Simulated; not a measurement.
# S4N4C4Ca2, PBE: a self-consistent calculation at fixed positions

Program: an electronic-structure code (development build), plane waves with its own PAW datasets. The cell matches entry 7222702 of the Crystallography Open Database, at 1.020 times its volume per atom.

## Input

Lengths are in Å, energies in eV and positions fractional. Keys for the starting density, mixing and convergence are left out.

```yaml
crystal:
  lattice:
    - [4.840271, 3.233222, 0.0]
    - [4.840271, -3.233222, 0.0]
    - [0.113394, 0.0, -7.922895]
  atoms:
    - { symbol: S, position: [0.7378, 0.8571, 0.32446] }
    - { symbol: S, position: [0.1429, 0.2622, 0.17554] }
    - { symbol: S, position: [0.2622, 0.1429, 0.67554] }
    - { symbol: S, position: [0.8571, 0.7378, 0.82446] }
    - { symbol: "N", position: [0.7714, 0.3418, 0.5504] }
    - { symbol: "N", position: [0.6582, 0.2286, 0.9496] }
    - { symbol: "N", position: [0.2286, 0.6582, 0.4496] }
    - { symbol: "N", position: [0.3418, 0.7714, 0.0504] }
    - { symbol: C, position: [0.9764, 0.256, 0.6015] }
    - { symbol: C, position: [0.744, 0.0236, 0.8985] }
    - { symbol: C, position: [0.0236, 0.744, 0.3985] }
    - { symbol: C, position: [0.256, 0.9764, 0.1015] }
    - { symbol: Ca, position: [0.59235, 0.40765, 0.25] }
    - { symbol: Ca, position: [0.40765, 0.59235, 0.75] }
kpoints:
  mp_grid: { grid: [4, 4, 3], shift: [0.0, 0.0, 0.0] }
magnetization:
  spin_polarized: false
scf:
  occupations: { method: fermi_dirac, width: 0.1317 }
  lower_state_search: "off"
hamiltonian:
  pseudopotentials: { kind: paw }
  xc: pbe
basis:
  ecutwfc: 420
```

## Result

- Free energy: -9787.2424 eV per cell, -699.0887 eV per atom (its zero depends on the PAW datasets)
- Energy extrapolated to zero smearing: -9787.2424 eV per cell
- Valence electrons: 80
- k-points at the start of the run: 17
- Spin: not polarised

Electrons near each atom are the smooth valence density's integral over a sphere (radii in Å: S 1.32, N 1.02, C 1.06, Ca 1.40). The spheres may overlap, only waves up to 11 Å⁻¹ are summed, and the values aren't ionic charges.

| Atom | Electrons |
|---|---|
| S 1 | 5.64 |
| S 2 | 5.64 |
| S 3 | 5.64 |
| S 4 | 5.64 |
| N 5 | 5.33 |
| N 6 | 5.33 |
| N 7 | 5.33 |
| N 8 | 5.33 |
| C 9 | 4.80 |
| C 10 | 4.80 |
| C 11 | 4.80 |
| C 12 | 4.80 |
| Ca 13 | 8.32 |
| Ca 14 | 8.32 |

Long-wave Fourier components of the smooth valence density, as its integral over the cell times exp(-iG·r), in electrons:

| h k l | d, Å | Re | Im |
|---|---|---|---|
| 0 1 0 | 5.377 | -5.55 | 0.00 |
| 1 0 0 | 5.377 | -5.55 | 0.00 |
| 1 1 0 | 4.840 | 15.1 | 0.00 |
| 0 1 1 | 4.466 | 7.07 | 0.00 |
| 1 0 1 | 4.466 | -7.07 | 0.00 |
| 0 1 -1 | 4.433 | 8.31 | 0.00 |
| 1 0 -1 | 4.433 | -8.31 | 0.00 |
| 0 0 2 | 3.961 | -5.85 | 0.00 |
| 1 -1 0 | 3.233 | -1.21 | 0.00 |
| 0 1 2 | 3.201 | -4.70 | 0.00 |
| 1 0 2 | 3.201 | -4.70 | 0.00 |
| 0 1 -2 | 3.177 | 18.0 | 0.00 |
| 1 0 -2 | 3.177 | 18.0 | 0.00 |
| 1 1 2 | 3.087 | -16.1 | 0.00 |

This state isn't known to be the ground state.
